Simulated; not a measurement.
# Nd2Cu2Ga6, RPBE +U: a self-consistent calculation at fixed positions

Program: an electronic-structure code (development build), plane waves with its own PAW datasets. The cell is strained, with displaced atoms. It was generated, and needn't be a real material.

## Input

Lengths are in Å, energies in eV and positions fractional. Keys for the starting density, mixing and convergence are left out.

```yaml
crystal:
  lattice:
    - [-2.149076, 2.142357, 5.275736]
    - [4.286868, -0.001507, -0.003948]
    - [-0.003014, 8.57752, -0.004485]
  atoms:
    - { symbol: Nd, position: [0.157378, 0.582148, 0.21432], spin: -3.0 }
    - { symbol: Nd, position: [0.162948, 0.641982, 0.722227], spin: -3.0 }
    - { symbol: Cu, position: [0.361267, 0.198248, 0.900348], spin: 1.0 }
    - { symbol: Cu, position: [0.377631, 0.24446, 0.40556], spin: 1.0 }
    - { symbol: Ga, position: [0.944382, 0.967308, 0.516532] }
    - { symbol: Ga, position: [0.924734, 0.931346, 0.021142] }
    - { symbol: Ga, position: [0.661228, 0.332511, 0.580578] }
    - { symbol: Ga, position: [0.624376, 0.307784, 0.094091] }
    - { symbol: Ga, position: [0.665823, 0.809807, 0.835946] }
    - { symbol: Ga, position: [0.644622, 0.814842, 0.333396] }
kpoints:
  mp_grid: { grid: [4, 5, 3], shift: [0.5, 0.5, 0.0] }
magnetization:
  spin_polarized: true
scf:
  occupations: { method: fermi_dirac }
hamiltonian:
  pseudopotentials: { kind: paw }
  xc: rpbe
  hubbard:
    projectors: all-electron-ortho-atomic
    sites:
      - { species: Cu, l: d, u: 2.87, j: 0.94 }
      - { species: Nd, l: f, u: 4.9, j: 0.84 }
basis:
  ecutwfc: 420
```

## Result

- Free energy: -50679.5054 eV per cell, -5067.9505 eV per atom (its zero depends on the PAW datasets)
- Energy extrapolated to zero smearing: -50679.4422 eV per cell
- Valence electrons: 144
- k-points at the start of the run: 30
- Spin: collinear
- Total spin moment of the cell: about -6.2 μB

Electrons near each atom are the smooth valence density's integral over a sphere (radii in Å: Nd 1.40, Cu 1.40, Ga 1.40). The spheres may overlap, only waves up to 11 Å⁻¹ are summed, and the values aren't ionic charges. The spin moments are the program's own, from other spheres that don't overlap.

| Atom | Electrons | Spin moment, μB |
|---|---|---|
| Nd 1 | 11.44 | -3.03 |
| Nd 2 | 11.42 | -3.02 |
| Cu 3 | 18.68 | 0.00 |
| Cu 4 | 18.74 | 0.00 |
| Ga 5 | 12.25 | 0.01 |
| Ga 6 | 12.29 | 0.01 |
| Ga 7 | 12.08 | 0.01 |
| Ga 8 | 12.05 | 0.01 |
| Ga 9 | 12.07 | 0.01 |
| Ga 10 | 12.07 | 0.00 |

Long-wave Fourier components of the smooth valence density, as its integral over the cell times exp(-iG·r), in electrons:

| h k l | d, Å | Re | Im |
|---|---|---|---|
| 0 0 1 | 7.949 | -0.15 | -0.72 |
| 1 0 1 | 5.436 | 0.88 | 1.54 |
| 1 0 0 | 5.275 | -18.3 | 2.23 |
| 0 0 2 | 3.974 | 14.7 | 18.6 |
| 1 -1 0 | 3.974 | 25.9 | -20.3 |
| 1 0 2 | 3.972 | 20.1 | -14.9 |
| 0 1 0 | 3.969 | 11.5 | -13.6 |
| 1 0 -1 | 3.788 | -0.52 | -3.40 |
| 1 -1 1 | 3.775 | 3.21 | -3.05 |
| 0 1 1 | 3.770 | 0.42 | 6.64 |
| 1 -1 -1 | 3.369 | -4.29 | -0.72 |
| 0 1 -1 | 3.366 | 6.31 | -0.59 |
| 1 -1 2 | 3.033 | 22.5 | 8.08 |
| 0 1 2 | 3.031 | 22.1 | -9.96 |

This state isn't known to be the ground state. An open f shell has many self-consistent states, and a run often ends in a higher one.
